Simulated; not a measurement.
# Bi4O10Ge2, LDA: a self-consistent calculation at fixed positions

Program: an electronic-structure code (development build), plane waves with its own PAW datasets. The cell is strained, with displaced atoms. It was generated, and needn't be a real material.

## Input

Lengths are in Å, energies in eV and positions fractional. Keys for the starting density, mixing and convergence are left out.

```yaml
crystal:
  lattice:
    - [-0.007229, 5.42995, 0.016997]
    - [7.724252, -2.725284, 0.002231]
    - [-0.007364, -0.016635, -5.296751]
  atoms:
    - { symbol: Bi, position: [0.405054, 0.332074, 0.748806] }
    - { symbol: Bi, position: [0.584797, 0.639751, 0.254353] }
    - { symbol: Bi, position: [0.003152, 0.665568, 0.74715] }
    - { symbol: Bi, position: [0.965102, 0.345752, 0.266607] }
    - { symbol: O, position: [0.594162, 0.000774, 0.484553] }
    - { symbol: O, position: [0.423563, 0.035367, 0.964046] }
    - { symbol: O, position: [0.239714, 0.171924, 0.3033] }
    - { symbol: O, position: [0.737658, 0.788782, 0.847327] }
    - { symbol: O, position: [0.076456, 0.806368, 0.332146] }
    - { symbol: O, position: [0.970384, 0.171984, 0.848001] }
    - { symbol: Ge, position: [0.661936, 0.9886, 0.828007] }
    - { symbol: Ge, position: [0.315452, 0.007232, 0.313283] }
    - { symbol: O, position: [0.693387, 0.4954, 0.493434] }
    - { symbol: O, position: [0.293916, 0.508126, 0.977373] }
    - { symbol: O, position: [0.245626, 0.489248, 0.516597] }
    - { symbol: O, position: [0.783486, 0.530036, 0.026433] }
kpoints:
  mp_grid: { grid: [4, 3, 4], shift: [0.0, 0.0, 0.0] }
magnetization:
  spin_polarized: false
scf:
  occupations: { method: tetrahedron }
  lower_state_search: "off"
hamiltonian:
  pseudopotentials: { kind: paw }
  xc: lda
basis:
  ecutwfc: 420
```

## Result

- Free energy: -62321.1940 eV per cell, -3895.0746 eV per atom (its zero depends on the PAW datasets)
- Valence electrons: 148
- k-points at the start of the run: 26
- Spin: not polarised

Electrons near each atom are the smooth valence density's integral over a sphere (radii in Å: Bi 1.40, O 0.95, Ge 1.40). The spheres may overlap, only waves up to 11 Å⁻¹ are summed, and the values aren't ionic charges.

| Atom | Electrons |
|---|---|
| Bi 1 | 12.86 |
| Bi 2 | 13.21 |
| Bi 3 | 12.97 |
| Bi 4 | 12.73 |
| O 5 | 5.72 |
| O 6 | 5.82 |
| O 7 | 5.91 |
| O 8 | 5.72 |
| O 9 | 5.69 |
| O 10 | 5.61 |
| Ge 11 | 14.75 |
| Ge 12 | 15.55 |
| O 13 | 5.82 |
| O 14 | 5.68 |
| O 15 | 5.74 |
| O 16 | 5.81 |

Long-wave Fourier components of the smooth valence density, as the integral over the cell of the density times exp(-iG·r), in electrons:

| h k l | d, Å | Re | Im |
|---|---|---|---|
| 0 1 0 | 7.721 | -6.08 | -0.09 |
| 0 0 1 | 5.297 | 0.76 | -0.54 |
| 1 -1 0 | 5.127 | 2.62 | -4.74 |
| 1 0 0 | 5.118 | -8.84 | -0.44 |
| 0 1 -1 | 4.373 | 3.77 | -0.14 |
| 0 1 1 | 4.362 | 0.61 | 2.24 |
| 0 2 0 | 3.860 | 21.3 | -6.61 |
| 1 -2 0 | 3.740 | -29.6 | -1.02 |
| 1 1 0 | 3.731 | -28.3 | -1.70 |
| 1 0 -1 | 3.693 | 12.6 | 10.9 |
| 1 -1 -1 | 3.693 | 9.88 | 6.46 |
| 1 -1 1 | 3.675 | -6.46 | 9.72 |
| 1 0 1 | 3.668 | -13.3 | 7.40 |
| 0 2 -1 | 3.124 | 0.90 | -2.26 |

This state isn't known to be the ground state.
